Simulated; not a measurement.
# Tm8Ga2, r2SCAN: a self-consistent calculation at fixed positions

Program: an electronic-structure code (development build), plane waves with its own PAW datasets. The cell is a known structure type with other elements put in, at an estimated volume. It was generated, and needn't be a real material.

## Input

Lengths are in Å, energies in eV and positions fractional. Keys for the starting density, mixing and convergence are left out.

```yaml
crystal:
  lattice:
    - [4.95781479, 0.0, 0.0]
    - [0.0, 4.95781479, 0.0]
    - [0.0, 0.0, 10.37476884]
  atoms:
    - { symbol: Tm, position: [0.0, 0.0, 0.0] }
    - { symbol: Tm, position: [0.5, 0.5, 0.0] }
    - { symbol: Tm, position: [0.0, 0.5, 0.481] }
    - { symbol: Tm, position: [0.5, 0.0, 0.519] }
    - { symbol: Ga, position: [0.0, 0.5, 0.169] }
    - { symbol: Ga, position: [0.5, 0.0, 0.831] }
    - { symbol: Tm, position: [0.0, 0.0, 0.304] }
    - { symbol: Tm, position: [0.5, 0.5, 0.304] }
    - { symbol: Tm, position: [0.5, 0.5, 0.696] }
    - { symbol: Tm, position: [0.0, 0.0, 0.696] }
kpoints:
  mp_grid: { grid: [4, 4, 2], shift: [0.5, 0.5, 0.5] }
magnetization:
  spin_polarized: false
scf:
  occupations: { method: cold, width: 0.0885 }
hamiltonian:
  pseudopotentials: { kind: paw }
  xc: r2scan
basis:
  ecutwfc: 500
```

## Result

- Free energy: -110955.3144 eV per cell, -11095.5314 eV per atom (its zero depends on the PAW datasets)
- Energy extrapolated to zero smearing: -110955.3425 eV per cell
- Valence electrons: 210
- k-points at the start of the run: 3
- Spin: not polarised

Electrons near each atom are the smooth valence density's integral over a sphere (radii in Å: Tm 1.40, Ga 1.40). The spheres may overlap, only waves up to 11 Å⁻¹ are summed, and the values aren't ionic charges.

| Atom | Electrons |
|---|---|
| Tm 1 | 20.90 |
| Tm 2 | 20.90 |
| Tm 3 | 21.04 |
| Tm 4 | 21.04 |
| Ga 5 | 12.25 |
| Ga 6 | 12.25 |
| Tm 7 | 21.03 |
| Tm 8 | 21.03 |
| Tm 9 | 21.03 |
| Tm 10 | 21.03 |

Long-wave Fourier components of the smooth valence density, as its integral over the cell times exp(-iG·r), in electrons:

| h k l | d, Å | Re | Im |
|---|---|---|---|
| 0 0 1 | 10.375 | -16.9 | 0.00 |
| 0 0 2 | 5.187 | 4.39 | 0.00 |
| 0 1 1 | 4.473 | 0.00 | 23.6 |
| 0 1 -1 | 4.473 | 0.00 | -23.6 |
| 1 0 1 | 4.473 | 0.00 | -23.6 |
| 1 0 -1 | 4.473 | 0.00 | 23.6 |
| 0 1 2 | 3.584 | 0.00 | 8.82 |
| 0 1 -2 | 3.584 | 0.00 | -8.82 |
| 1 0 2 | 3.584 | 0.00 | -8.82 |
| 1 0 -2 | 3.584 | 0.00 | 8.82 |
| 1 1 0 | 3.506 | 48.5 | 0.00 |
| 1 -1 0 | 3.506 | 48.5 | 0.00 |
| 0 0 3 | 3.458 | 40.0 | 0.00 |
| 1 1 1 | 3.321 | 34.6 | 0.00 |

This state isn't known to be the ground state.
